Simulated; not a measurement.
# O6Os2Ge2, BLYP +U: a self-consistent calculation at fixed positions

Program: an electronic-structure code (development build), plane waves with its own PAW datasets. The cell is a known structure type with other elements put in, at an estimated volume. It was generated, and needn't be a real material.

## Input

Lengths are in Å, energies in eV and positions fractional. Keys for the starting density, mixing and convergence are left out.

```yaml
crystal:
  lattice:
    - [2.438721, 4.223989, 0.0]
    - [-2.438721, 4.223989, 0.0]
    - [0.0, -2.815989, 4.761246]
  atoms:
    - { symbol: O, position: [0.5621, 0.9638, 0.7149] }
    - { symbol: O, position: [0.189, 0.5621, 0.7149] }
    - { symbol: O, position: [0.9638, 0.189, 0.7149] }
    - { symbol: O, position: [0.4379, 0.0362, 0.2851] }
    - { symbol: O, position: [0.811, 0.4379, 0.2851] }
    - { symbol: O, position: [0.0362, 0.811, 0.2851] }
    - { symbol: Os, position: [0.36694, 0.36694, 0.10082] }
    - { symbol: Os, position: [0.63306, 0.63306, 0.89918] }
    - { symbol: Ge, position: [0.15927, 0.15927, 0.47781] }
    - { symbol: Ge, position: [0.84073, 0.84073, 0.52219] }
kpoints:
  mp_grid: { grid: [5, 5, 4], shift: [0.5, 0.5, 0.0] }
magnetization:
  spin_polarized: true
scf:
  occupations: { method: fermi_dirac, width: 0.0191 }
hamiltonian:
  pseudopotentials: { kind: paw }
  xc: blyp
  hubbard:
    projectors: all-electron-ortho-atomic
    sites:
      - { species: Os, l: d, u_eff: 2.49 }
      - { species: O, l: p, u_eff: 0.0 }
    v: [{ species: [Os, O], l: [d, p], v: 0.58, r_cut: 2.5 }]
total_charge: -1
basis:
  ecutwfc: 420
```

## Result

- Free energy: -34813.1133 eV per cell, -3481.3113 eV per atom (its zero depends on the PAW datasets)
- Energy extrapolated to zero smearing: -34813.1121 eV per cell
- Valence electrons: 97
- k-points at the start of the run: 51
- Spin: collinear
- Total spin moment of the cell: about 0.9 μB

Electrons near each atom are the smooth valence density's integral over a sphere (radii in Å: O 0.95, Os 1.40, Ge 1.40). The spheres may overlap, only waves up to 11 Å⁻¹ are summed, and the values aren't ionic charges. The spin moments are the program's own, from other spheres that don't overlap.

| Atom | Electrons | Spin moment, μB |
|---|---|---|
| O 1 | 5.93 | 0.01 |
| O 2 | 5.93 | 0.01 |
| O 3 | 5.92 | 0.01 |
| O 4 | 5.93 | 0.01 |
| O 5 | 5.93 | 0.01 |
| O 6 | 5.92 | 0.01 |
| Os 7 | 15.04 | 0.22 |
| Os 8 | 15.04 | 0.22 |
| Ge 9 | 15.49 | 0.01 |
| Ge 10 | 15.49 | 0.01 |

Long-wave Fourier components of the smooth valence density, as its integral over the cell times exp(-iG·r), in electrons:

| h k l | d, Å | Re | Im |
|---|---|---|---|
| 0 0 1 | 4.761 | -9.74 | 0.00 |
| 0 1 0 | 4.051 | 0.57 | 0.00 |
| 1 0 0 | 4.051 | 0.57 | 0.00 |
| 1 1 -1 | 4.051 | 0.57 | 0.00 |
| 0 1 -1 | 3.636 | -14.9 | 0.00 |
| 1 0 -1 | 3.636 | -14.9 | 0.00 |
| 1 1 0 | 3.636 | -14.9 | 0.00 |
| 0 1 1 | 2.727 | -26.1 | 0.00 |
| 1 0 1 | 2.727 | -26.1 | 0.00 |
| 1 1 -2 | 2.727 | -26.1 | 0.00 |
| 1 2 -1 | 2.439 | 21.0 | 0.00 |
| 1 -1 0 | 2.439 | 21.0 | 0.00 |
| 2 1 -1 | 2.439 | 21.0 | 0.00 |
| 0 0 2 | 2.381 | -0.10 | 0.00 |

This state isn't known to be the ground state.
